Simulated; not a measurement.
# S6O2N4, a composed functional: a self-consistent calculation at fixed positions

Program: an electronic-structure code (development build), plane waves with its own PAW datasets. The cell is strained, with displaced atoms. It was generated, and needn't be a real material.

## Input

Lengths are in Å, energies in eV and positions fractional. Keys for the starting density, mixing and convergence are left out.

```yaml
crystal:
  lattice:
    - [3.8478, 4.667826, -0.024553]
    - [3.817977, -4.643214, 0.017588]
    - [3.107202, 0.038907, -6.419168]
  atoms:
    - { symbol: S, position: [0.435314, 0.265423, 0.788325] }
    - { symbol: S, position: [0.270096, 0.441181, 0.292922] }
    - { symbol: O, position: [0.212813, 0.172144, 0.990696] }
    - { symbol: O, position: [0.169005, 0.213104, 0.48288] }
    - { symbol: S, position: [0.447976, 0.961635, 0.671872] }
    - { symbol: S, position: [0.959256, 0.441701, 0.174776] }
    - { symbol: "N", position: [0.61069, 0.833606, 0.800418] }
    - { symbol: "N", position: [0.840967, 0.606219, 0.304453] }
    - { symbol: S, position: [0.738627, 0.994386, 0.905973] }
    - { symbol: S, position: [0.992336, 0.737187, 0.408027] }
    - { symbol: "N", position: [0.683497, 0.250321, 0.858644] }
    - { symbol: "N", position: [0.240613, 0.677711, 0.3646] }
kpoints:
  mp_grid: { grid: [3, 3, 3], shift: [0.5, 0.0, 0.5] }
magnetization:
  spin_polarized: false
scf:
  occupations: { method: fermi_dirac }
  lower_state_search: "off"
hamiltonian:
  pseudopotentials: { kind: paw }
  xc: { exchange: r2scan, correlation: pbe }
basis:
  ecutwfc: 500
```

## Result

- Free energy: -8104.0703 eV per cell, -675.3392 eV per atom (its zero depends on the PAW datasets)
- Energy extrapolated to zero smearing: -8104.0703 eV per cell
- Valence electrons: 68
- k-points at the start of the run: 14
- Spin: not polarised

Electrons near each atom are the smooth valence density's integral over a sphere (radii in Å: S 1.32, O 0.95, N 1.02). The spheres may overlap, only waves up to 11 Å⁻¹ are summed, and the values aren't ionic charges.

| Atom | Electrons |
|---|---|
| S 1 | 6.50 |
| S 2 | 6.73 |
| O 3 | 5.80 |
| O 4 | 5.84 |
| S 5 | 5.64 |
| S 6 | 5.67 |
| N 7 | 5.15 |
| N 8 | 5.25 |
| S 9 | 6.36 |
| S 10 | 6.55 |
| N 11 | 5.15 |
| N 12 | 5.28 |

Long-wave Fourier components of the smooth valence density, as its integral over the cell times exp(-iG·r), in electrons:

| h k l | d, Å | Re | Im |
|---|---|---|---|
| 0 0 1 | 6.416 | -0.47 | -0.11 |
| 1 0 0 | 5.547 | 1.00 | -5.85 |
| 0 1 0 | 5.537 | 0.30 | -6.11 |
| 1 0 1 | 5.215 | -13.6 | -10.7 |
| 0 1 1 | 5.165 | 12.9 | 10.2 |
| 1 -1 0 | 4.655 | -0.95 | 0.08 |
| 1 1 1 | 3.809 | 0.12 | -0.23 |
| 1 -1 1 | 3.784 | -1.81 | 2.23 |
| 1 -1 -1 | 3.752 | 2.34 | 2.14 |
| 0 1 -1 | 3.619 | -1.83 | -23.4 |
| 1 0 -1 | 3.608 | 2.46 | 23.5 |
| 1 1 0 | 3.448 | -14.6 | 2.49 |
| 1 0 2 | 3.341 | 5.33 | -8.29 |
| 0 1 2 | 3.316 | 5.01 | -8.74 |

This state isn't known to be the ground state.
